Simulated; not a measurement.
# C3O2H4, PBE: a self-consistent calculation at fixed positions

Program: an electronic-structure code (development build), plane waves with its own PAW datasets. The system is an isolated atom, molecule or cluster in a periodic box.

## Input

Lengths are in Å, energies in eV and positions fractional. Keys for the starting density, mixing and convergence are left out.

```yaml
crystal:
  lattice:
    - [11.511951, 0.0, 0.0]
    - [0.0, 13.582801, 0.0]
    - [0.0, 0.0, 13.401718]
  atoms:
    - { symbol: C, position: [0.463658267, 0.430984429, 0.508243395] }
    - { symbol: O, position: [0.436904566, 0.485770712, 0.418857499] }
    - { symbol: C, position: [0.513077681, 0.572944083, 0.433537741] }
    - { symbol: O, position: [0.572283388, 0.568387136, 0.52044506] }
    - { symbol: C, position: [0.541026567, 0.480830506, 0.567344008] }
    - { symbol: H, position: [0.427716612, 0.362506444, 0.528194123] }
    - { symbol: H, position: [0.454163223, 0.637493556, 0.43285508] }
    - { symbol: H, position: [0.565190242, 0.574945364, 0.367404592] }
    - { symbol: H, position: [0.571777626, 0.453268623, 0.632595408] }
kpoints:
  mp_grid: { grid: [1, 1, 1], shift: [0.0, 0.0, 0.0] }
magnetization:
  spin_polarized: false
scf:
  occupations: { method: fermi_dirac }
  lower_state_search: "off"
hamiltonian:
  pseudopotentials: { kind: paw }
  xc: pbe
basis:
  ecutwfc: 420
```

## Result

- Free energy: -1948.0445 eV per cell, -216.4494 eV per atom (its zero depends on the PAW datasets)
- Energy extrapolated to zero smearing: -1948.0445 eV per cell
- Valence electrons: 28
- k-points at the start of the run: 1
- Spin: not polarised

Electrons near each atom are the smooth valence density's integral over a sphere (radii in Å: C 1.06, O 0.95, H 0.66). The spheres may overlap, only waves up to 11 Å⁻¹ are summed, and the values aren't ionic charges.

| Atom | Electrons |
|---|---|
| C 1 | 4.68 |
| O 2 | 5.84 |
| C 3 | 4.99 |
| O 4 | 6.05 |
| C 5 | 4.84 |
| H 6 | 0.90 |
| H 7 | 0.88 |
| H 8 | 0.92 |
| H 9 | 0.96 |

Long-wave Fourier components of the smooth valence density, as its integral over the cell times exp(-iG·r), in electrons:

| h k l | d, Å | Re | Im |
|---|---|---|---|
| 0 1 0 | 13.583 | -25.2 | 1.73 |
| 0 0 1 | 13.402 | -25.2 | -2.17 |
| 1 0 0 | 11.512 | -25.5 | 0.81 |
| 0 1 1 | 9.540 | 23.8 | 0.40 |
| 0 1 -1 | 9.540 | 21.4 | -3.49 |
| 1 1 0 | 8.782 | 21.1 | -2.30 |
| 1 -1 0 | 8.782 | 24.7 | 0.81 |
| 1 0 1 | 8.732 | 21.1 | 1.26 |
| 1 0 -1 | 8.732 | 24.6 | -2.80 |
| 1 1 1 | 7.345 | -18.3 | 0.41 |
| 1 1 -1 | 7.345 | -19.4 | 3.81 |
| 1 -1 1 | 7.345 | -19.5 | -2.58 |
| 1 -1 -1 | 7.345 | -25.1 | 1.25 |
| 0 2 0 | 6.791 | 18.2 | -2.73 |

This state isn't known to be the ground state.
